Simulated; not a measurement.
# SmPd2Ga2, PBE: a self-consistent calculation at fixed positions

Program: an electronic-structure code (development build), plane waves with its own PAW datasets. The cell matches entry 4312427 of the Crystallography Open Database, at 0.975 times its volume per atom.

## Input

Lengths are in Å, energies in eV and positions fractional. Keys for the starting density, mixing and convergence are left out.

```yaml
crystal:
  lattice:
    - [0.0, 4.181793, 0.0]
    - [4.181793, 0.0, 0.0]
    - [2.090897, 2.090897, -5.163528]
  atoms:
    - { symbol: Sm, position: [0.0, 0.0, 0.0] }
    - { symbol: Pd, position: [0.75, 0.25, 0.5] }
    - { symbol: Pd, position: [0.25, 0.75, 0.5] }
    - { symbol: Ga, position: [0.3814, 0.3814, 0.2372] }
    - { symbol: Ga, position: [0.6186, 0.6186, 0.7628] }
kpoints:
  mp_grid: { grid: [5, 5, 4], shift: [0.0, 0.0, 0.5] }
magnetization:
  spin_polarized: false
scf:
  occupations: { method: fermi_dirac }
  lower_state_search: "off"
hamiltonian:
  pseudopotentials: { kind: paw }
  xc: pbe
basis:
  ecutwfc: 420
```

## Result

- Free energy: -29755.4740 eV per cell, -5951.0948 eV per atom (its zero depends on the PAW datasets)
- Energy extrapolated to zero smearing: -29755.0283 eV per cell
- Valence electrons: 78
- k-points at the start of the run: 30
- Spin: not polarised

Electrons near each atom are the smooth valence density's integral over a sphere (radii in Å: Sm 1.40, Pd 1.40, Ga 1.40). The spheres may overlap, only waves up to 11 Å⁻¹ are summed, and the values aren't ionic charges.

| Atom | Electrons |
|---|---|
| Sm 1 | 13.69 |
| Pd 2 | 17.50 |
| Pd 3 | 17.50 |
| Ga 4 | 12.45 |
| Ga 5 | 12.45 |

Long-wave Fourier components of the smooth valence density, as its integral over the cell times exp(-iG·r), in electrons:

| h k l | d, Å | Re | Im |
|---|---|---|---|
| 0 0 1 | 5.163 | -16.5 | 0.00 |
| 1 0 1 | 3.876 | -4.42 | 0.00 |
| 0 1 1 | 3.876 | -4.42 | 0.00 |
| 0 1 0 | 3.876 | -4.42 | 0.00 |
| 1 0 0 | 3.876 | -4.42 | 0.00 |
| 1 1 1 | 2.957 | 3.49 | 0.00 |
| 1 -1 0 | 2.957 | 3.49 | 0.00 |
| 0 1 2 | 2.658 | 18.0 | 0.00 |
| 0 1 -1 | 2.658 | 18.0 | 0.00 |
| 1 0 2 | 2.658 | 18.0 | 0.00 |
| 1 0 -1 | 2.658 | 18.0 | 0.00 |
| 0 0 2 | 2.582 | 11.2 | 0.00 |
| 1 1 0 | 2.566 | 28.8 | 0.00 |
| 1 1 2 | 2.566 | 28.8 | 0.00 |

This state isn't known to be the ground state.
